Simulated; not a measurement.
# CaAl2Si2B, r2SCAN: a self-consistent calculation at fixed positions

Program: an electronic-structure code (development build), plane waves with its own PAW datasets. The cell is a crystal's, with a point defect. It was generated, and needn't be a real material.

## Input

Lengths are in Å, energies in eV and positions fractional. Keys for the starting density, mixing and convergence are left out.

```yaml
crystal:
  lattice:
    - [1.994523, 3.622959, 0.047803]
    - [-2.047875, 3.653762, 0.045375]
    - [0.004201, 0.093069, 7.234286]
  atoms:
    - { symbol: Ca, position: [0.999429, 0.02027, 0.00669] }
    - { symbol: Al, position: [0.301145, 0.416612, 0.645188] }
    - { symbol: Al, position: [0.669077, 0.673009, 0.341719] }
    - { symbol: Si, position: [0.310874, 0.298228, 0.272241] }
    - { symbol: Si, position: [0.674254, 0.714932, 0.728895] }
    - { symbol: B, position: [0.022947, 0.87272, 0.541063] }
kpoints:
  mp_grid: { grid: [5, 5, 3], shift: [0.5, 0.0, 0.5] }
magnetization:
  spin_polarized: false
scf:
  occupations: { method: fermi_dirac }
  lower_state_search: "off"
hamiltonian:
  pseudopotentials: { kind: paw }
  xc: r2scan
basis:
  ecutwfc: 500
```

## Result

- Free energy: -4333.9187 eV per cell, -722.3198 eV per atom (its zero depends on the PAW datasets)
- Energy extrapolated to zero smearing: -4333.8722 eV per cell
- Valence electrons: 27
- k-points at the start of the run: 38
- Spin: not polarised

Electrons near each atom are the smooth valence density's integral over a sphere (radii in Å: Ca 1.40, Al 1.40, Si 1.40, B 1.15). The spheres may overlap, only waves up to 11 Å⁻¹ are summed, and the values aren't ionic charges.

| Atom | Electrons |
|---|---|
| Ca 1 | 8.43 |
| Al 2 | 2.72 |
| Al 3 | 2.30 |
| Si 4 | 3.52 |
| Si 5 | 3.51 |
| B 6 | 2.66 |

Long-wave Fourier components of the smooth valence density, as its integral over the cell times exp(-iG·r), in electrons:

| h k l | d, Å | Re | Im |
|---|---|---|---|
| 0 0 1 | 7.232 | 2.67 | 0.19 |
| 1 1 0 | 3.637 | 4.40 | 0.43 |
| 0 0 2 | 3.616 | 3.94 | -1.48 |
| 0 1 0 | 3.556 | 5.41 | 0.82 |
| 1 0 0 | 3.511 | 6.02 | -0.41 |
| 1 1 1 | 3.283 | 5.70 | -1.48 |
| 1 1 -1 | 3.216 | 4.76 | -2.07 |
| 0 1 1 | 3.205 | 3.26 | -2.04 |
| 0 1 -1 | 3.177 | 7.46 | -1.82 |
| 1 0 1 | 3.176 | 3.45 | 0.53 |
| 1 0 -1 | 3.142 | 6.00 | 0.20 |
| 1 1 2 | 2.598 | 7.08 | -0.94 |
| 0 1 2 | 2.550 | 6.22 | -0.55 |
| 1 0 2 | 2.536 | 6.02 | -1.06 |

This state isn't known to be the ground state.
